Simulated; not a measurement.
# S4GePbLi2, a composed functional: a self-consistent calculation at fixed positions

Program: an electronic-structure code (development build), plane waves with its own PAW datasets. The cell is a crystal's, with a point defect. It was generated, and needn't be a real material.

## Input

Lengths are in Å, energies in eV and positions fractional. Keys for the starting density, mixing and convergence are left out.

```yaml
crystal:
  lattice:
    - [-3.223695, 3.230634, 3.884787]
    - [3.294111, -3.158485, 3.88333]
    - [3.282338, 3.217127, -3.824147]
  atoms:
    - { symbol: S, position: [0.002553, 0.007984, 0.993353] }
    - { symbol: Ge, position: [0.48663, 0.492316, 0.983725] }
    - { symbol: S, position: [0.487984, 0.474396, 0.635416] }
    - { symbol: S, position: [0.525881, 0.133185, 0.996969] }
    - { symbol: Pb, position: [0.857727, 0.879518, 0.39106] }
    - { symbol: S, position: [0.129473, 0.545382, 0.010633] }
    - { symbol: Li, position: [0.764514, 0.263843, 0.515403] }
    - { symbol: Li, position: [0.255078, 0.743787, 0.511697] }
kpoints:
  mp_grid: { grid: [4, 4, 4], shift: [0.5, 0.5, 0.0] }
magnetization:
  spin_polarized: false
scf:
  occupations: { method: fermi_dirac }
  lower_state_search: "off"
hamiltonian:
  pseudopotentials: { kind: paw }
  xc: { exchange: r2scan, correlation: pbe }
basis:
  ecutwfc: 500
```

## Result

- Free energy: -20255.3374 eV per cell, -2531.9172 eV per atom (its zero depends on the PAW datasets)
- Energy extrapolated to zero smearing: -20255.2751 eV per cell
- Valence electrons: 58
- k-points at the start of the run: 32
- Spin: not polarised

Electrons near each atom are the smooth valence density's integral over a sphere (radii in Å: S 1.32, Ge 1.40, Pb 1.40, Li 1.40). The spheres may overlap, only waves up to 11 Å⁻¹ are summed, and the values aren't ionic charges.

| Atom | Electrons |
|---|---|
| S 1 | 4.93 |
| Ge 2 | 13.68 |
| S 3 | 5.50 |
| S 4 | 5.30 |
| Pb 5 | 12.14 |
| S 6 | 5.27 |
| Li 7 | 2.99 |
| Li 8 | 2.85 |

Long-wave Fourier components of the smooth valence density, as its integral over the cell times exp(-iG·r), in electrons:

| h k l | d, Å | Re | Im |
|---|---|---|---|
| 0 1 0 | 5.063 | -5.59 | 3.71 |
| 1 0 0 | 5.006 | -6.32 | 4.39 |
| 1 0 -1 | 4.974 | -16.3 | -0.89 |
| 0 1 -1 | 4.916 | -16.8 | 0.91 |
| 0 0 1 | 4.644 | 9.08 | -1.71 |
| 1 -1 0 | 4.563 | 18.8 | 1.29 |
| 1 1 -1 | 3.883 | -0.58 | -4.69 |
| 1 -1 -1 | 3.287 | 2.50 | 1.10 |
| 1 -1 1 | 3.223 | 4.54 | -2.69 |
| 1 1 0 | 3.018 | 15.3 | 13.2 |
| 2 0 -1 | 2.958 | 13.5 | -12.1 |
| 0 2 -1 | 2.956 | 11.7 | -11.9 |
| 1 1 -2 | 2.942 | 19.1 | 7.98 |
| 0 1 1 | 2.780 | -6.45 | -10.3 |

This state isn't known to be the ground state.
